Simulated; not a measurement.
# Mg2Sb2Eu, a composed functional: a self-consistent calculation at fixed positions

Program: an electronic-structure code (development build), plane waves with its own PAW datasets. The cell matches entry 7222675 of the Crystallography Open Database, at 1.044 times its volume per atom.

## Input

Lengths are in Å, energies in eV and positions fractional. Keys for the starting density, mixing and convergence are left out.

```yaml
crystal:
  lattice:
    - [4.763079, 0.0, 0.0]
    - [-2.38154, 4.124948, 0.0]
    - [0.0, 0.0, 7.836001]
  atoms:
    - { symbol: Mg, position: [0.3333, 0.6667, 0.6308] }
    - { symbol: Mg, position: [0.6667, 0.3333, 0.3692] }
    - { symbol: Sb, position: [0.6667, 0.3333, 0.7471] }
    - { symbol: Sb, position: [0.3333, 0.6667, 0.2529] }
    - { symbol: Eu, position: [0.0, 0.0, 0.0] }
kpoints:
  mp_grid: { grid: [3, 3, 1], shift: [0, 0, 0] }
magnetization:
  spin_polarized: false
scf:
  occupations: { method: fermi_dirac }
hamiltonian:
  pseudopotentials: { kind: paw }
  xc:
    exchange: hjs_pbesol
    correlation: pbesol
    exx: { coeff: 0.328, omega: 0.271 }
basis:
  ecutwfc: 420
```

## Result

The hybrid ran on the mesh above. Its free energy and density were then corrected to a 5×5×3 mesh, by adding the change that a PBEsol run showed between the two meshes.

- Free energy: -25413.1979 eV per cell, -5082.6396 eV per atom (its zero depends on the PAW datasets)
- Valence electrons: 67
- Spin: not polarised

Electrons near each atom are the smooth valence density's integral over a sphere (radii in Å: Mg 1.40, Sb 1.40, Eu 1.40). The spheres may overlap, only waves up to 11 Å⁻¹ are summed, and the values aren't ionic charges.

| Atom | Electrons |
|---|---|
| Mg 1 | 8.81 |
| Mg 2 | 8.81 |
| Sb 3 | 13.21 |
| Sb 4 | 13.21 |
| Eu 5 | 14.41 |

Long-wave Fourier components of the smooth valence density, as its integral over the cell times exp(-iG·r), in electrons:

| h k l | d, Å | Re | Im |
|---|---|---|---|
| 0 0 1 | 7.836 | 2.05 | 0.00 |
| 1 -1 0 | 4.125 | -7.18 | 0.00 |
| 1 0 0 | 4.125 | -7.16 | 0.00 |
| 0 1 0 | 4.125 | -7.16 | 0.00 |
| 0 0 2 | 3.918 | -11.4 | 0.00 |
| 1 -1 1 | 3.650 | 24.5 | 0.00 |
| 1 -1 -1 | 3.650 | 8.12 | 0.00 |
| 0 1 1 | 3.650 | 24.5 | 0.00 |
| 0 1 -1 | 3.650 | 8.12 | 0.00 |
| 1 0 1 | 3.650 | 8.12 | 0.00 |
| 1 0 -1 | 3.650 | 24.5 | 0.00 |
| 1 -1 2 | 2.841 | 29.2 | 0.00 |
| 1 -1 -2 | 2.841 | 6.62 | 0.00 |
| 0 1 2 | 2.841 | 29.2 | 0.00 |

A later search on this cell and these settings reached a lower state, so the state above isn't the ground state.
